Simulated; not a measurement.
# O6Bi2Ag2, a composed functional: a self-consistent calculation at fixed positions

Program: an electronic-structure code (development build), plane waves with its own PAW datasets. The cell is a known structure type with other elements put in, at an estimated volume, with no exact symmetry. It was generated, and needn't be a real material.

## Input

Lengths are in Å, energies in eV and positions fractional. Keys for the starting density, mixing and convergence are left out.

```yaml
crystal:
  lattice:
    - [5.81138977, 0.00168955, -0.00443875]
    - [-2.90423139, 5.04408506, 0.00469172]
    - [-0.00520275, -3.36056377, 5.53946093]
  atoms:
    - { symbol: O, position: [0.571945, 0.501533, 0.781434] }
    - { symbol: O, position: [0.250714, 0.858254, 0.808791] }
    - { symbol: O, position: [0.964541, 0.27137, 0.789696] }
    - { symbol: O, position: [0.513194, 0.522808, 0.210882] }
    - { symbol: O, position: [0.744204, 0.221652, 0.282449] }
    - { symbol: O, position: [0.061747, 0.800619, 0.224718] }
    - { symbol: Bi, position: [0.374012, 0.701505, 0.017444] }
    - { symbol: Bi, position: [0.660211, 0.328352, 0.967915] }
    - { symbol: Ag, position: [0.135886, 0.261746, 0.376058] }
    - { symbol: Ag, position: [0.887566, 0.732491, 0.634583] }
kpoints:
  mp_grid: { grid: [4, 4, 3], shift: [0.0, 0.0, 0.5] }
magnetization:
  spin_polarized: false
scf:
  occupations: { method: fermi_dirac, width: 0.1229 }
  lower_state_search: "off"
hamiltonian:
  pseudopotentials: { kind: paw }
  xc: { exchange: b88, correlation: pbe }
basis:
  ecutwfc: 420
```

## Result

- Free energy: -43500.4306 eV per cell, -4350.0431 eV per atom (its zero depends on the PAW datasets)
- Energy extrapolated to zero smearing: -43500.3486 eV per cell
- Valence electrons: 104
- k-points at the start of the run: 26
- Spin: not polarised

Electrons near each atom are the smooth valence density's integral over a sphere (radii in Å: O 0.95, Bi 1.40, Ag 1.40). The spheres may overlap, only waves up to 11 Å⁻¹ are summed, and the values aren't ionic charges.

| Atom | Electrons |
|---|---|
| O 1 | 5.64 |
| O 2 | 5.60 |
| O 3 | 5.54 |
| O 4 | 5.63 |
| O 5 | 5.46 |
| O 6 | 5.50 |
| Bi 7 | 12.75 |
| Bi 8 | 13.01 |
| Ag 9 | 17.83 |
| Ag 10 | 17.98 |

Long-wave Fourier components of the smooth valence density, as its integral over the cell times exp(-iG·r), in electrons:

| h k l | d, Å | Re | Im |
|---|---|---|---|
| 0 0 1 | 5.541 | 6.15 | 1.42 |
| 0 1 -1 | 4.826 | 10.3 | 5.49 |
| 1 -1 0 | 4.821 | 7.94 | -6.67 |
| 1 0 0 | 4.819 | 8.73 | 1.76 |
| 0 1 0 | 4.315 | -16.1 | 0.16 |
| 1 0 -1 | 4.309 | -14.7 | -1.70 |
| 1 -1 1 | 4.303 | -5.67 | -2.62 |
| 1 -1 -1 | 3.208 | -32.0 | 1.52 |
| 0 1 -2 | 3.206 | -35.2 | -1.42 |
| 1 0 1 | 3.204 | -34.0 | 2.14 |
| 1 1 -1 | 2.912 | 29.8 | -2.92 |
| 1 -2 1 | 2.910 | 27.5 | -2.84 |
| 2 -1 0 | 2.906 | 24.3 | -3.44 |
| 0 1 1 | 2.777 | -18.7 | 2.00 |

This state isn't known to be the ground state.
